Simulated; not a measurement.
# O8W2Co2, PBE: a self-consistent calculation at fixed positions

Program: an electronic-structure code (development build), plane waves with its own PAW datasets. The cell matches entry 8103677 of the Crystallography Open Database, at 0.987 times its volume per atom.

## Input

Lengths are in Å, energies in eV and positions fractional. Keys for the starting density, mixing and convergence are left out.

```yaml
crystal:
  lattice:
    - [4.649165, 0.0, 0.0]
    - [0.0, 5.662169, 0.0]
    - [0.0, 0.0, 4.929621]
  atoms:
    - { symbol: O, position: [0.254, 0.3757, 0.3939] }
    - { symbol: O, position: [0.746, 0.3757, 0.1061] }
    - { symbol: O, position: [0.746, 0.6243, 0.6061] }
    - { symbol: O, position: [0.254, 0.6243, 0.8939] }
    - { symbol: W, position: [0.0, 0.1773, 0.25] }
    - { symbol: W, position: [0.0, 0.8227, 0.75] }
    - { symbol: O, position: [0.2176, 0.108, 0.9321] }
    - { symbol: O, position: [0.7824, 0.108, 0.5679] }
    - { symbol: O, position: [0.7824, 0.892, 0.0679] }
    - { symbol: O, position: [0.2176, 0.892, 0.4321] }
    - { symbol: Co, position: [0.5, 0.6712, 0.25] }
    - { symbol: Co, position: [0.5, 0.3288, 0.75] }
kpoints:
  mp_grid: { grid: [4, 3, 4], shift: [0.5, 0.0, 0.5] }
magnetization:
  spin_polarized: false
scf:
  occupations: { method: fermi_dirac }
  lower_state_search: "off"
hamiltonian:
  pseudopotentials: { kind: paw }
  xc: pbe
basis:
  ecutwfc: 420
```

## Result

- Free energy: -35560.0324 eV per cell, -2963.3360 eV per atom (its zero depends on the PAW datasets)
- Energy extrapolated to zero smearing: -35559.8963 eV per cell
- Valence electrons: 110
- k-points at the start of the run: 16
- Spin: not polarised

Electrons near each atom are the smooth valence density's integral over a sphere (radii in Å: O 0.95, W 1.40, Co 1.39). The spheres may overlap, only waves up to 11 Å⁻¹ are summed, and the values aren't ionic charges.

| Atom | Electrons |
|---|---|
| O 1 | 5.78 |
| O 2 | 5.78 |
| O 3 | 5.78 |
| O 4 | 5.78 |
| W 5 | 13.79 |
| W 6 | 13.79 |
| O 7 | 5.79 |
| O 8 | 5.79 |
| O 9 | 5.79 |
| O 10 | 5.79 |
| Co 11 | 16.54 |
| Co 12 | 16.54 |

Long-wave Fourier components of the smooth valence density, as its integral over the cell times exp(-iG·r), in electrons:

| h k l | d, Å | Re | Im |
|---|---|---|---|
| 0 1 0 | 5.662 | -3.12 | 0.00 |
| 1 0 0 | 4.649 | -5.24 | 0.00 |
| 0 1 1 | 3.718 | 4.93 | 0.00 |
| 0 1 -1 | 3.718 | -4.93 | 0.00 |
| 1 1 0 | 3.593 | 23.6 | 0.00 |
| 1 -1 0 | 3.593 | 23.6 | 0.00 |
| 1 1 1 | 2.904 | -32.9 | 0.00 |
| 1 1 -1 | 2.904 | 32.7 | 0.00 |
| 1 -1 1 | 2.904 | 32.9 | 0.00 |
| 1 -1 -1 | 2.904 | -32.7 | 0.00 |
| 0 2 0 | 2.831 | -17.8 | 0.00 |
| 0 0 2 | 2.465 | -19.9 | 0.00 |
| 0 2 1 | 2.455 | -11.9 | 0.00 |
| 0 2 -1 | 2.455 | 11.9 | 0.00 |

This state isn't known to be the ground state.
